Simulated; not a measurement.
# NdSe, PBE +U with spin-orbit coupling: a self-consistent calculation at fixed positions

Program: an electronic-structure code (development build), plane waves with its own PAW datasets. The cell is a known structure type with other elements put in, at an estimated volume. It was generated, and needn't be a real material.

## Input

Lengths are in Å, energies in eV and positions fractional. Keys for the starting density, mixing and convergence are left out.

```yaml
crystal:
  lattice:
    - [0.0, 3.11156649, 3.11156649]
    - [3.11156649, 0.0, 3.11156649]
    - [3.11156649, 3.11156649, 0.0]
  atoms:
    - { symbol: Nd, position: [0.0, 0.0, 0.0] }
    - { symbol: Se, position: [0.5, 0.5, 0.5] }
kpoints:
  mp_grid: { grid: [5, 5, 5], shift: [0.0, 0.0, 0.0] }
magnetization:
  noncollinear: true
  spin_orbit: true
scf:
  occupations: { method: fermi_dirac, width: 0.0147 }
hamiltonian:
  pseudopotentials: { kind: paw_fr }
  xc: pbe
  hubbard:
    projectors: all-electron-ortho-atomic
    sites: [{ species: Nd, l: f, u: 5.4, j: 0.41 }]
basis:
  ecutwfc: 420
```

## Result

- Free energy: -12808.7412 eV per cell, -6404.3706 eV per atom (its zero depends on the PAW datasets)
- Energy extrapolated to zero smearing: -12808.7407 eV per cell
- Valence electrons: 30
- k-points at the start of the run: 63 (the crystal's symmetry wasn't imposed)
- Spin: spinor wavefunctions, with every site's spin moment under 0.01 μB

Electrons near each atom are the smooth valence density's integral over a sphere (radii in Å: Nd 1.40, Se 1.40). The spheres may overlap, only waves up to 11 Å⁻¹ are summed, and the values aren't ionic charges.

| Atom | Electrons |
|---|---|
| Nd 1 | 11.60 |
| Se 2 | 15.10 |

Eigenvalues of the Hubbard occupation matrices (spin and orbital together):

- Nd 1 4f: 0.00 0.00 0.00 0.00 0.00 0.00 0.00 0.00 0.01 0.01 0.93 0.93 0.96 0.96

Long-wave Fourier components of the smooth valence density, as its integral over the cell times exp(-iG·r), in electrons:

| h k l | d, Å | Re | Im |
|---|---|---|---|
| 0 1 0 | 3.593 | -4.07 | 0.00 |
| 1 0 0 | 3.593 | -4.07 | 0.00 |
| 0 0 1 | 3.593 | -4.07 | 0.00 |
| 1 1 1 | 3.593 | -4.07 | 0.00 |
| 0 1 1 | 3.112 | 18.2 | 0.00 |
| 1 0 1 | 3.112 | 18.2 | 0.00 |
| 1 1 0 | 3.112 | 18.2 | 0.00 |
| 0 1 -1 | 2.200 | 12.6 | 0.00 |
| 1 0 -1 | 2.200 | 12.6 | 0.00 |
| 1 1 2 | 2.200 | 12.6 | 0.00 |
| 1 2 1 | 2.200 | 12.6 | 0.00 |
| 1 -1 0 | 2.200 | 12.6 | 0.00 |
| 2 1 1 | 2.200 | 12.6 | 0.00 |
| 0 1 2 | 1.876 | -4.37 | 0.00 |

A later search on this cell and these settings reached a state 1249 meV per atom lower, so the state above isn't the ground state. An open f shell has many self-consistent states, and a run often ends in a higher one.
